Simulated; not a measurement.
# YPbPt, r2SCAN: a self-consistent calculation at fixed positions

Program: an electronic-structure code (development build), plane waves with its own PAW datasets. The cell is a known structure type with other elements put in, then strained and with its atoms displaced. It was generated, and needn't be a real material.

## Input

Lengths are in Å, energies in eV and positions fractional. Keys for the starting density, mixing and convergence are left out.

```yaml
crystal:
  lattice:
    - [-0.006527, 3.389593, 3.301157]
    - [3.266958, 0.040393, 3.254237]
    - [3.321225, 3.396939, -0.013873]
  atoms:
    - { symbol: "Y", position: [0.533952, 0.457486, 0.467288] }
    - { symbol: Pb, position: [0.00656, 0.989195, 0.977297] }
    - { symbol: Pt, position: [0.296359, 0.17465, 0.140242] }
kpoints:
  mp_grid: { grid: [5, 5, 5], shift: [0.5, 0.0, 0.0] }
magnetization:
  spin_polarized: false
scf:
  occupations: { method: cold, width: 0.0108 }
  lower_state_search: "off"
hamiltonian:
  pseudopotentials: { kind: paw }
  xc: r2scan
basis:
  ecutwfc: 500
```

## Result

- Free energy: -28319.4414 eV per cell, -9439.8138 eV per atom (its zero depends on the PAW datasets)
- Energy extrapolated to zero smearing: -28319.4414 eV per cell
- Valence electrons: 43
- k-points at the start of the run: 63
- Spin: not polarised

Electrons near each atom are the smooth valence density's integral over a sphere (radii in Å: Y 1.40, Pb 1.40, Pt 1.40). The spheres may overlap, only waves up to 11 Å⁻¹ are summed, and the values aren't ionic charges.

| Atom | Electrons |
|---|---|
| Y 1 | 8.96 |
| Pb 2 | 12.30 |
| Pt 3 | 17.29 |

Long-wave Fourier components of the smooth valence density, as its integral over the cell times exp(-iG·r), in electrons:

| h k l | d, Å | Re | Im |
|---|---|---|---|
| 0 0 1 | 3.860 | 11.2 | -10.2 |
| 1 0 0 | 3.849 | -0.98 | -11.6 |
| 1 1 1 | 3.837 | -7.40 | 8.35 |
| 0 1 0 | 3.776 | 8.85 | -12.7 |
| 1 0 1 | 3.373 | 3.16 | -3.87 |
| 0 1 1 | 3.297 | 8.52 | -6.48 |
| 1 1 0 | 3.284 | 2.32 | -1.61 |
| 1 1 2 | 2.375 | 8.79 | 11.7 |
| 2 1 1 | 2.365 | 16.2 | 5.44 |
| 1 0 -1 | 2.349 | 13.4 | -9.31 |
| 0 1 -1 | 2.341 | 17.1 | -1.93 |
| 1 -1 0 | 2.341 | 14.7 | -7.97 |
| 1 2 1 | 2.305 | 10.2 | 10.9 |
| 2 1 2 | 2.035 | 7.54 | -1.43 |

This state isn't known to be the ground state.
